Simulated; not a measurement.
# O3SrHf, PBE: a self-consistent calculation at fixed positions

Program: an electronic-structure code (development build), plane waves with its own PAW datasets. The cell matches entry 1521392 of the Crystallography Open Database, at 1.025 times its volume per atom.

## Input

Lengths are in Å, energies in eV and positions fractional. Keys for the starting density, mixing and convergence are left out.

```yaml
crystal:
  lattice:
    - [4.148072, 0.0, 0.0]
    - [0.0, 4.148072, 0.0]
    - [0.0, 0.0, 4.148072]
  atoms:
    - { symbol: O, position: [0.5, 0.0, 0.0] }
    - { symbol: O, position: [0.0, 0.5, 0.0] }
    - { symbol: O, position: [0.0, 0.0, 0.5] }
    - { symbol: Sr, position: [0.5, 0.5, 0.5] }
    - { symbol: Hf, position: [0.0, 0.0, 0.0] }
kpoints:
  mp_grid: { grid: [4, 4, 4], shift: [0.0, 0.0, 0.0] }
magnetization:
  spin_polarized: false
scf:
  occupations: { method: gaussian, width: 0.1262 }
  lower_state_search: "off"
hamiltonian:
  pseudopotentials: { kind: paw }
  xc: pbe
basis:
  ecutwfc: 420
```

## Result

- Free energy: -20976.9336 eV per cell, -4195.3867 eV per atom (its zero depends on the PAW datasets)
- Energy extrapolated to zero smearing: -20976.9336 eV per cell
- Valence electrons: 54
- k-points at the start of the run: 10
- Spin: not polarised

Electrons near each atom are the smooth valence density's integral over a sphere (radii in Å: O 0.95, Sr 1.40, Hf 1.40). The spheres may overlap, only waves up to 11 Å⁻¹ are summed, and the values aren't ionic charges.

| Atom | Electrons |
|---|---|
| O 1 | 5.74 |
| O 2 | 5.74 |
| O 3 | 5.74 |
| Sr 4 | 7.96 |
| Hf 5 | 24.51 |

Long-wave Fourier components of the smooth valence density, as its integral over the cell times exp(-iG·r), in electrons:

| h k l | d, Å | Re | Im |
|---|---|---|---|
| 0 0 1 | 4.148 | 19.5 | 0.00 |
| 0 1 0 | 4.148 | 19.5 | 0.00 |
| 1 0 0 | 4.148 | 19.5 | 0.00 |
| 0 1 1 | 2.933 | 17.1 | 0.00 |
| 0 1 -1 | 2.933 | 17.1 | 0.00 |
| 1 0 1 | 2.933 | 17.1 | 0.00 |
| 1 0 -1 | 2.933 | 17.1 | 0.00 |
| 1 1 0 | 2.933 | 17.1 | 0.00 |
| 1 -1 0 | 2.933 | 17.1 | 0.00 |
| 1 1 1 | 2.395 | -0.07 | 0.00 |
| 1 1 -1 | 2.395 | -0.07 | 0.00 |
| 1 -1 1 | 2.395 | -0.07 | 0.00 |
| 1 -1 -1 | 2.395 | -0.07 | 0.00 |
| 0 0 2 | 2.074 | 24.8 | 0.00 |

This state isn't known to be the ground state.
